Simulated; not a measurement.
# PrAs, PBE: a self-consistent calculation at fixed positions

Program: an electronic-structure code (development build), plane waves with its own PAW datasets. The cell is a known structure type with other elements put in, then strained and with its atoms displaced. It was generated, and needn't be a real material.

## Input

Lengths are in Å, energies in eV and positions fractional. Keys for the starting density, mixing and convergence are left out.

```yaml
crystal:
  lattice:
    - [-0.035853, 2.91802, 2.82125]
    - [3.000259, -0.055824, 2.841221]
    - [2.980319, 2.91805, -0.035884]
  atoms:
    - { symbol: Pr, position: [0.011947, 0.017417, 0.967906] }
    - { symbol: As, position: [0.492198, 0.499911, 0.506971] }
kpoints:
  mp_grid: { grid: [5, 5, 5], shift: [0.0, 0.5, 0.0] }
magnetization:
  spin_polarized: false
scf:
  occupations: { method: gaussian, width: 0.1973 }
  lower_state_search: "off"
hamiltonian:
  pseudopotentials: { kind: paw }
  xc: pbe
basis:
  ecutwfc: 420
```

## Result

- Free energy: -11792.9049 eV per cell, -5896.4524 eV per atom (its zero depends on the PAW datasets)
- Energy extrapolated to zero smearing: -11792.7616 eV per cell
- Valence electrons: 28
- k-points at the start of the run: 63
- Spin: not polarised

Electrons near each atom are the smooth valence density's integral over a sphere (radii in Å: Pr 1.40, As 1.40). The spheres may overlap, only waves up to 11 Å⁻¹ are summed, and the values aren't ionic charges.

| Atom | Electrons |
|---|---|
| Pr 1 | 10.46 |
| As 2 | 14.27 |

Long-wave Fourier components of the smooth valence density, as its integral over the cell times exp(-iG·r), in electrons:

| h k l | d, Å | Re | Im |
|---|---|---|---|
| 0 1 0 | 3.422 | -4.41 | -0.74 |
| 0 0 1 | 3.393 | -4.51 | 1.80 |
| 1 0 0 | 3.390 | -4.39 | -1.03 |
| 1 1 1 | 3.337 | -4.41 | 0.04 |
| 0 1 1 | 3.008 | 15.7 | 0.07 |
| 1 0 1 | 2.945 | 15.3 | 0.73 |
| 1 1 0 | 2.849 | 14.7 | -0.44 |
| 1 -1 0 | 2.124 | 10.4 | 0.46 |
| 1 1 2 | 2.085 | 10.1 | 0.31 |
| 1 0 -1 | 2.074 | 9.92 | -0.04 |
| 0 1 -1 | 2.068 | 9.85 | -0.48 |
| 1 2 1 | 2.062 | 9.95 | -0.19 |
| 2 1 1 | 2.028 | 9.69 | 0.25 |
| 0 2 1 | 1.811 | -4.65 | 0.23 |

This state isn't known to be the ground state.
